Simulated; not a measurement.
# ZrRb2Cl6, LDA: a self-consistent calculation at fixed positions

Program: an electronic-structure code (development build), plane waves with its own PAW datasets. The cell is strained, with displaced atoms. It was generated, and needn't be a real material.

## Input

Lengths are in Å, energies in eV and positions fractional. Keys for the starting density, mixing and convergence are left out.

```yaml
crystal:
  lattice:
    - [-0.003278, 5.159277, 5.143083]
    - [5.121023, 0.009394, 5.130411]
    - [5.121519, 5.1471, 0.008899]
  atoms:
    - { symbol: Zr, position: [0.011358, 0.013339, 0.998336] }
    - { symbol: Rb, position: [0.270421, 0.244524, 0.243503] }
    - { symbol: Rb, position: [0.746991, 0.752325, 0.775696] }
    - { symbol: Cl, position: [0.746045, 0.242942, 0.248847] }
    - { symbol: Cl, position: [0.249066, 0.766102, 0.255618] }
    - { symbol: Cl, position: [0.268532, 0.720459, 0.813] }
    - { symbol: Cl, position: [0.781841, 0.216407, 0.758271] }
    - { symbol: Cl, position: [0.251712, 0.254137, 0.750717] }
    - { symbol: Cl, position: [0.770737, 0.762466, 0.224971] }
kpoints:
  mp_grid: { grid: [3, 3, 3], shift: [0.5, 0.0, 0.0] }
magnetization:
  spin_polarized: false
scf:
  occupations: { method: fermi_dirac, width: 0.014 }
hamiltonian:
  pseudopotentials: { kind: paw }
  xc: lda
basis:
  ecutwfc: 420
```

## Result

- Free energy: -16700.7731 eV per cell, -1855.6415 eV per atom (its zero depends on the PAW datasets)
- Energy extrapolated to zero smearing: -16700.7731 eV per cell
- Valence electrons: 72
- k-points at the start of the run: 14
- Spin: not polarised

Electrons near each atom are the smooth valence density's integral over a sphere (radii in Å: Zr 1.40, Rb 1.40, Cl 1.28). The spheres may overlap, only waves up to 11 Å⁻¹ are summed, and the values aren't ionic charges.

| Atom | Electrons |
|---|---|
| Zr 1 | 9.98 |
| Rb 2 | 7.42 |
| Rb 3 | 7.42 |
| Cl 4 | 6.19 |
| Cl 5 | 6.18 |
| Cl 6 | 6.20 |
| Cl 7 | 6.21 |
| Cl 8 | 6.19 |
| Cl 9 | 6.19 |

Long-wave Fourier components of the smooth valence density, as the integral over the cell of the density times exp(-iG·r), in electrons:

| h k l | d, Å | Re | Im |
|---|---|---|---|
| 1 0 0 | 5.940 | 9.51 | -0.76 |
| 1 1 1 | 5.935 | 10.5 | -1.51 |
| 0 0 1 | 5.921 | 14.3 | -0.44 |
| 0 1 0 | 5.920 | 11.1 | -0.69 |
| 1 0 1 | 5.149 | 6.49 | 0.03 |
| 1 1 0 | 5.132 | 6.95 | 0.88 |
| 0 1 1 | 5.123 | 7.05 | 1.27 |
| 2 1 1 | 3.642 | 7.91 | -1.95 |
| 1 -1 0 | 3.632 | 8.92 | 1.97 |
| 1 1 2 | 3.631 | 9.30 | 1.34 |
| 0 1 -1 | 3.627 | 7.91 | 2.89 |
| 1 0 -1 | 3.627 | 8.54 | -1.00 |
| 1 2 1 | 3.624 | 8.07 | -1.89 |
| 2 0 1 | 3.107 | 2.70 | 0.23 |

This state isn't known to be the ground state.
